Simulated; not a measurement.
# Au2I6In2, a composed functional: a self-consistent calculation at fixed positions

Program: an electronic-structure code (development build), plane waves with its own PAW datasets. The cell is a known structure type with other elements put in, then strained and with its atoms displaced. It was generated, and needn't be a real material.

## Input

Lengths are in Å, energies in eV and positions fractional. Keys for the starting density, mixing and convergence are left out.

```yaml
crystal:
  lattice:
    - [-0.021892, 7.848899, -0.056625]
    - [7.954514, -0.021892, 0.023269]
    - [3.949356, 3.954765, -5.808595]
  atoms:
    - { symbol: Au, position: [0.002237, 0.998383, 0.00117] }
    - { symbol: Au, position: [0.495047, 0.497043, 0.003594] }
    - { symbol: I, position: [0.219501, 0.221172, 0.9969] }
    - { symbol: I, position: [0.224332, 0.78843, 0.992047] }
    - { symbol: I, position: [0.776721, 0.777941, 0.002899] }
    - { symbol: I, position: [0.779669, 0.229841, 0.992144] }
    - { symbol: I, position: [0.705046, 0.711062, 0.585966] }
    - { symbol: I, position: [0.280204, 0.286181, 0.424637] }
    - { symbol: In, position: [0.754396, 0.253544, 0.499468] }
    - { symbol: In, position: [0.264154, 0.757194, 0.490167] }
kpoints:
  mp_grid: { grid: [3, 3, 3], shift: [0.0, 0.0, 0.5] }
magnetization:
  spin_polarized: false
scf:
  occupations: { method: cold, width: 0.026 }
  lower_state_search: "off"
hamiltonian:
  pseudopotentials: { kind: paw }
  xc: { exchange: r2scan, correlation: pbe }
basis:
  ecutwfc: 500
```

## Result

- Free energy: -82712.1836 eV per cell, -8271.2184 eV per atom (its zero depends on the PAW datasets)
- Energy extrapolated to zero smearing: -82712.1836 eV per cell
- Valence electrons: 166
- k-points at the start of the run: 14
- Spin: not polarised

Electrons near each atom are the smooth valence density's integral over a sphere (radii in Å: Au 1.40, I 1.40, In 1.40). The spheres may overlap, only waves up to 11 Å⁻¹ are summed, and the values aren't ionic charges.

| Atom | Electrons |
|---|---|
| Au 1 | 18.32 |
| Au 2 | 18.10 |
| I 3 | 15.23 |
| I 4 | 15.23 |
| I 5 | 15.20 |
| I 6 | 15.17 |
| I 7 | 15.23 |
| I 8 | 15.22 |
| In 9 | 11.13 |
| In 10 | 11.13 |

Long-wave Fourier components of the smooth valence density, as its integral over the cell times exp(-iG·r), in electrons:

| h k l | d, Å | Re | Im |
|---|---|---|---|
| 0 1 0 | 6.575 | 3.97 | -0.52 |
| 1 0 1 | 6.541 | 3.03 | -0.33 |
| 0 1 1 | 6.539 | 3.65 | 0.29 |
| 1 0 0 | 6.454 | 2.77 | -1.04 |
| 0 0 1 | 5.791 | 44.0 | 1.11 |
| 1 -1 0 | 5.602 | 41.8 | 0.47 |
| 1 1 1 | 5.571 | 41.9 | 1.15 |
| 1 -1 1 | 4.056 | 26.7 | -2.52 |
| 1 1 2 | 4.027 | 27.3 | -0.08 |
| 1 1 0 | 4.003 | 25.9 | -4.30 |
| 1 -1 -1 | 3.998 | 26.4 | -2.00 |
| 0 2 1 | 3.977 | 25.2 | 0.72 |
| 2 0 1 | 3.924 | 24.7 | -1.11 |
| 1 0 2 | 3.484 | 25.2 | -0.10 |

This state isn't known to be the ground state.
